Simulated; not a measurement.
# Cl2Y2, PBE: a self-consistent calculation at fixed positions

Program: an electronic-structure code (development build), plane waves with its own PAW datasets. The cell is strained, with displaced atoms. It was generated, and needn't be a real material.

## Input

Lengths are in Å, energies in eV and positions fractional. Keys for the starting density, mixing and convergence are left out.

```yaml
crystal:
  lattice:
    - [3.915809, 0.039361, 0.034992]
    - [-1.923817, 3.345518, 0.017712]
    - [0.062835, -2.144057, 8.931945]
  atoms:
    - { symbol: Cl, position: [0.366453, 0.777448, 0.175247] }
    - { symbol: Cl, position: [0.619835, 0.235138, 0.838359] }
    - { symbol: "Y", position: [0.241769, 0.428167, 0.641155] }
    - { symbol: "Y", position: [0.792923, 0.587128, 0.345888] }
kpoints:
  mp_grid: { grid: [5, 6, 2], shift: [0.0, 0.0, 0.5] }
magnetization:
  spin_polarized: false
scf:
  occupations: { method: fermi_dirac }
  lower_state_search: "off"
hamiltonian:
  pseudopotentials: { kind: paw }
  xc: pbe
basis:
  ecutwfc: 420
```

## Result

- Free energy: -9862.1076 eV per cell, -2465.5269 eV per atom (its zero depends on the PAW datasets)
- Energy extrapolated to zero smearing: -9862.0120 eV per cell
- Valence electrons: 36
- k-points at the start of the run: 30
- Spin: not polarised

Electrons near each atom are the smooth valence density's integral over a sphere (radii in Å: Cl 1.28, Y 1.40). The spheres may overlap, only waves up to 11 Å⁻¹ are summed, and the values aren't ionic charges.

| Atom | Electrons |
|---|---|
| Cl 1 | 6.27 |
| Cl 2 | 6.22 |
| Y 3 | 8.77 |
| Y 4 | 8.84 |

Long-wave Fourier components of the smooth valence density, as its integral over the cell times exp(-iG·r), in electrons:

| h k l | d, Å | Re | Im |
|---|---|---|---|
| 0 0 1 | 8.953 | -5.54 | -0.74 |
| 0 0 2 | 4.476 | -9.15 | 0.20 |
| 1 0 0 | 3.397 | -3.81 | -0.44 |
| 0 1 -1 | 3.329 | -4.76 | -0.19 |
| 1 -1 0 | 3.327 | -2.54 | -0.79 |
| 1 0 -1 | 3.287 | -7.79 | 1.70 |
| 0 1 0 | 3.280 | -8.94 | 0.45 |
| 1 -1 1 | 3.259 | -9.77 | 0.27 |
| 1 0 1 | 3.076 | 0.31 | -0.56 |
| 1 -1 -1 | 2.995 | -0.63 | -1.39 |
| 0 0 3 | 2.984 | 2.67 | 2.10 |
| 0 1 -2 | 2.982 | 0.86 | -1.24 |
| 0 1 1 | 2.879 | 15.2 | -0.55 |
| 1 -1 2 | 2.852 | 14.0 | 0.18 |

This state isn't known to be the ground state.
